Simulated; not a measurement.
# Br3Cd2, a composed functional: a self-consistent calculation at fixed positions

Program: an electronic-structure code (development build), plane waves with its own PAW datasets. The cell is a crystal's, with a point defect. It was generated, and needn't be a real material.

## Input

Lengths are in Å, energies in eV and positions fractional. Keys for the starting density, mixing and convergence are left out.

```yaml
crystal:
  lattice:
    - [1.901766, 3.450929, -0.016929]
    - [-1.933239, 3.4691, 0.013839]
    - [-0.096983, -0.005625, 12.38051]
  atoms:
    - { symbol: Br, position: [0.337726, 0.354078, 0.968639] }
    - { symbol: Cd, position: [0.315184, 0.250486, 0.403454] }
    - { symbol: Cd, position: [0.735286, 0.590528, 0.863797] }
    - { symbol: Br, position: [0.953142, 0.961956, 0.228339] }
    - { symbol: Br, position: [0.007068, 0.977945, 0.754446] }
kpoints:
  mp_grid: { grid: [5, 5, 2], shift: [0.0, 0.0, 0.5] }
magnetization:
  spin_polarized: false
scf:
  occupations: { method: methfessel_paxton, width: 0.0134 }
  lower_state_search: "off"
hamiltonian:
  pseudopotentials: { kind: paw }
  xc: { exchange: r2scan, correlation: pbe }
basis:
  ecutwfc: 500
```

## Result

- Free energy: -24915.3097 eV per cell, -4983.0619 eV per atom (its zero depends on the PAW datasets)
- Energy extrapolated to zero smearing: -24915.3096 eV per cell
- Valence electrons: 61
- k-points at the start of the run: 25
- Spin: not polarised

Electrons near each atom are the smooth valence density's integral over a sphere (radii in Å: Br 1.40, Cd 1.40). The spheres may overlap, only waves up to 11 Å⁻¹ are summed, and the values aren't ionic charges.

| Atom | Electrons |
|---|---|
| Br 1 | 6.30 |
| Cd 2 | 18.38 |
| Cd 3 | 18.87 |
| Br 4 | 6.00 |
| Br 5 | 6.27 |

Long-wave Fourier components of the smooth valence density, as its integral over the cell times exp(-iG·r), in electrons:

| h k l | d, Å | Re | Im |
|---|---|---|---|
| 0 0 1 | 12.379 | 4.44 | 4.89 |
| 0 0 2 | 6.190 | -2.35 | 35.3 |
| 0 0 3 | 4.126 | -7.87 | -4.50 |
| 1 1 0 | 3.460 | -14.6 | -1.54 |
| 0 1 0 | 3.367 | -7.46 | -8.10 |
| 1 0 0 | 3.341 | -2.08 | -0.97 |
| 1 1 -1 | 3.333 | -7.92 | -12.4 |
| 1 1 1 | 3.331 | 19.3 | -6.86 |
| 0 1 1 | 3.260 | -22.2 | 4.88 |
| 0 1 -1 | 3.238 | 3.67 | 23.3 |
| 1 0 -1 | 3.237 | 18.8 | 15.1 |
| 1 0 1 | 3.214 | -13.7 | 19.2 |
| 0 0 4 | 3.095 | -15.8 | 8.52 |
| 1 1 -2 | 3.021 | -15.8 | 23.0 |

This state isn't known to be the ground state.
